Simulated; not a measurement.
# TbO4BrBi2, RPBE: a self-consistent calculation at fixed positions

Program: an electronic-structure code (development build), plane waves with its own PAW datasets. The cell is a slab in vacuum. It was generated, and needn't be a real material.

## Input

Lengths are in Å, energies in eV and positions fractional. Keys for the starting density, mixing and convergence are left out.

```yaml
crystal:
  lattice:
    - [3.917319, 0.0, 0.0]
    - [0.074621, -8.934186, 0.0]
    - [0.0, 0.0, 19.08690856]
  atoms:
    - { symbol: Tb, position: [0.015634, 0.000898, 0.45302472] }
    - { symbol: O, position: [0.453951, 0.84909, 0.4453804] }
    - { symbol: O, position: [0.981027, 0.843608, 0.55466859] }
    - { symbol: O, position: [0.488626, 0.154193, 0.44533142] }
    - { symbol: O, position: [0.991485, 0.152039, 0.54410522] }
    - { symbol: Br, position: [0.996792, 0.494077, 0.44899744] }
    - { symbol: Bi, position: [0.485544, 0.727245, 0.55055483] }
    - { symbol: Bi, position: [0.487687, 0.265674, 0.54650919] }
kpoints:
  mp_grid: { grid: [5, 2, 1], shift: [0.5, 0.5, 0.0] }
magnetization:
  spin_polarized: false
scf:
  occupations: { method: fermi_dirac }
  lower_state_search: "off"
hamiltonian:
  pseudopotentials: { kind: paw }
  xc: rpbe
efield:
  axis: 3
  dipole_correction: true
basis:
  ecutwfc: 420
```

## Result

- Free energy: -39842.0315 eV per cell, -4980.2539 eV per atom (its zero depends on the PAW datasets)
- Energy extrapolated to zero smearing: -39841.6905 eV per cell
- Valence electrons: 80
- k-points at the start of the run: 5
- Spin: not polarised

Electrons near each atom are the smooth valence density's integral over a sphere (radii in Å: Tb 1.40, O 0.95, Br 1.40, Bi 1.40). The spheres may overlap, only waves up to 11 Å⁻¹ are summed, and the values aren't ionic charges.

| Atom | Electrons |
|---|---|
| Tb 1 | 16.92 |
| O 2 | 5.57 |
| O 3 | 5.62 |
| O 4 | 5.59 |
| O 5 | 5.67 |
| Br 6 | 5.97 |
| Bi 7 | 12.65 |
| Bi 8 | 12.72 |

Long-wave Fourier components of the smooth valence density, as its integral over the cell times exp(-iG·r), in electrons:

| h k l | d, Å | Re | Im |
|---|---|---|---|
| 0 0 1 | 19.087 | -75.0 | 0.74 |
| 0 0 2 | 9.543 | 61.3 | -1.28 |
| 0 1 0 | 8.934 | 21.3 | -0.38 |
| 0 1 1 | 8.092 | -20.9 | -3.55 |
| 0 1 -1 | 8.092 | -19.4 | 4.66 |
| 0 1 2 | 6.522 | 18.3 | 6.67 |
| 0 1 -2 | 6.522 | 15.7 | -8.72 |
| 0 0 3 | 6.362 | -41.9 | 1.55 |
| 0 1 3 | 5.183 | -13.6 | -8.70 |
| 0 1 -3 | 5.183 | -10.8 | 11.9 |
| 0 0 4 | 4.772 | 20.4 | -1.59 |
| 0 2 0 | 4.467 | -9.00 | -0.75 |
| 0 2 1 | 4.350 | 8.49 | -10.8 |
| 0 2 -1 | 4.350 | 8.24 | 12.4 |

This state isn't known to be the ground state.
